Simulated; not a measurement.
# PrN2, a composed functional: a self-consistent calculation at fixed positions

Program: an electronic-structure code (development build), plane waves with its own PAW datasets. The system is an isolated atom, molecule or cluster in a periodic box.

## Input

Lengths are in Å, energies in eV and positions fractional. Keys for the starting density, mixing and convergence are left out.

```yaml
crystal:
  lattice:
    - [13.273489, 0.0, 0.0]
    - [0.0, 14.870692, 0.0]
    - [0.0, 0.0, 12.4814]
  atoms:
    - { symbol: Pr, position: [0.421261217, 0.521664172, 0.447995112], spin: 2 }
    - { symbol: "N", position: [0.578738783, 0.62398479, 0.471474432] }
    - { symbol: "N", position: [0.438552365, 0.37601521, 0.552004888] }
kpoints:
  mp_grid: { grid: [1, 1, 1], shift: [0.0, 0.0, 0.0] }
magnetization:
  spin_polarized: true
scf:
  occupations: { method: gaussian, width: 0.0916 }
hamiltonian:
  pseudopotentials: { kind: paw }
  xc: { exchange: { slater: 0.54, rpw86: 0.46 }, correlation: lda }
total_charge: 1
basis:
  ecutwfc: 420
```

## Result

- Free energy: -7646.8372 eV per cell, -2548.9457 eV per atom (its zero depends on the PAW datasets)
- Energy extrapolated to zero smearing: -7646.8356 eV per cell
- Valence electrons: 22
- k-points at the start of the run: 1
- Spin: collinear
- Total spin moment of the cell: about -2.0 μB

Electrons near each atom are the smooth valence density's integral over a sphere (radii in Å: Pr 1.40, N 1.02). The spheres may overlap, only waves up to 11 Å⁻¹ are summed, and the values aren't ionic charges. The spin moments are the program's own, from other spheres that don't overlap.

| Atom | Electrons | Spin moment, μB |
|---|---|---|
| Pr 1 | 10.35 | 2.31 |
| N 2 | 4.18 | -1.89 |
| N 3 | 4.21 | -1.78 |

Long-wave Fourier components of the smooth valence density, as its integral over the cell times exp(-iG·r), in electrons:

| h k l | d, Å | Re | Im |
|---|---|---|---|
| 0 1 0 | 14.871 | -18.4 | 1.48 |
| 1 0 0 | 13.274 | -19.0 | -4.73 |
| 0 0 1 | 12.481 | -20.3 | -2.78 |
| 1 1 0 | 9.902 | 13.5 | 3.57 |
| 1 -1 0 | 9.902 | 18.2 | 5.79 |
| 0 1 1 | 9.560 | 19.2 | 1.39 |
| 0 1 -1 | 9.560 | 14.7 | -4.34 |
| 1 0 1 | 9.093 | 17.0 | 6.51 |
| 1 0 -1 | 9.093 | 18.2 | 1.94 |
| 1 1 1 | 7.758 | -13.6 | -5.82 |
| 1 1 -1 | 7.758 | -11.3 | -0.37 |
| 1 -1 1 | 7.758 | -14.1 | -7.37 |
| 1 -1 -1 | 7.758 | -19.7 | -3.29 |
| 0 2 0 | 7.435 | 9.98 | -2.71 |

This state isn't known to be the ground state.
